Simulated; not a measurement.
# In2P2, a composed functional: a self-consistent calculation at fixed positions

Program: an electronic-structure code (development build), plane waves with its own PAW datasets. The cell is strained, with displaced atoms. It was generated, and needn't be a real material.

## Input

Lengths are in Å, energies in eV and positions fractional. Keys for the starting density, mixing and convergence are left out.

```yaml
crystal:
  lattice:
    - [-2.931549, 5.968116, 2.847493]
    - [2.952089, -0.04216, 2.952354]
    - [2.965427, 3.028747, -0.055499]
  atoms:
    - { symbol: In, position: [0.000111, 0.034127, 0.961054] }
    - { symbol: In, position: [0.439481, 0.531049, 0.010122] }
    - { symbol: P, position: [0.119637, 0.335377, 0.259577] }
    - { symbol: P, position: [0.607864, 0.880956, 0.268905] }
kpoints:
  mp_grid: { grid: [2, 3, 3], shift: [0, 0, 0] }
magnetization:
  spin_polarized: false
scf:
  occupations: { method: fermi_dirac, width: 0.0331 }
hamiltonian:
  pseudopotentials: { kind: paw }
  xc: { exchange: pbe, correlation: pbe, exx: { coeff: 0.132 } }
basis:
  ecutwfc: 420
```

## Result

The hybrid ran on the mesh above. Its free energy and density were then corrected to a 3×5×5 mesh, by adding the change that a PBE run showed between the two meshes.

- Free energy: -12710.8903 eV per cell, -3177.7226 eV per atom (its zero depends on the PAW datasets)
- Valence electrons: 36
- k-points at the start of the run: 10
- Spin: not polarised

Electrons near each atom are the smooth valence density's integral over a sphere (radii in Å: In 1.40, P 1.39). The spheres may overlap, only waves up to 11 Å⁻¹ are summed, and the values aren't ionic charges.

| Atom | Electrons |
|---|---|
| In 1 | 11.50 |
| In 2 | 11.66 |
| P 3 | 4.85 |
| P 4 | 4.39 |

Long-wave Fourier components of the smooth valence density, as its integral over the cell times exp(-iG·r), in electrons:

| h k l | d, Å | Re | Im |
|---|---|---|---|
| 1 0 0 | 6.771 | 0.51 | -4.37 |
| 1 0 1 | 3.668 | 0.11 | -0.61 |
| 0 1 0 | 3.599 | 0.47 | -0.64 |
| 0 1 1 | 3.564 | -0.35 | 1.88 |
| 0 0 1 | 3.486 | 16.2 | -3.38 |
| 1 -1 0 | 3.465 | 15.5 | 11.0 |
| 1 1 1 | 3.401 | 16.2 | 5.87 |
| 2 0 0 | 3.385 | 14.9 | 1.11 |
| 2 0 1 | 3.015 | 9.51 | 6.49 |
| 1 -1 -1 | 2.954 | 10.0 | 4.05 |
| 1 1 0 | 2.952 | 11.2 | -0.81 |
| 2 -1 0 | 2.742 | 3.35 | -4.61 |
| 1 0 -1 | 2.733 | 0.72 | -4.74 |
| 2 1 1 | 2.694 | 0.73 | -2.89 |

This state isn't known to be the ground state.
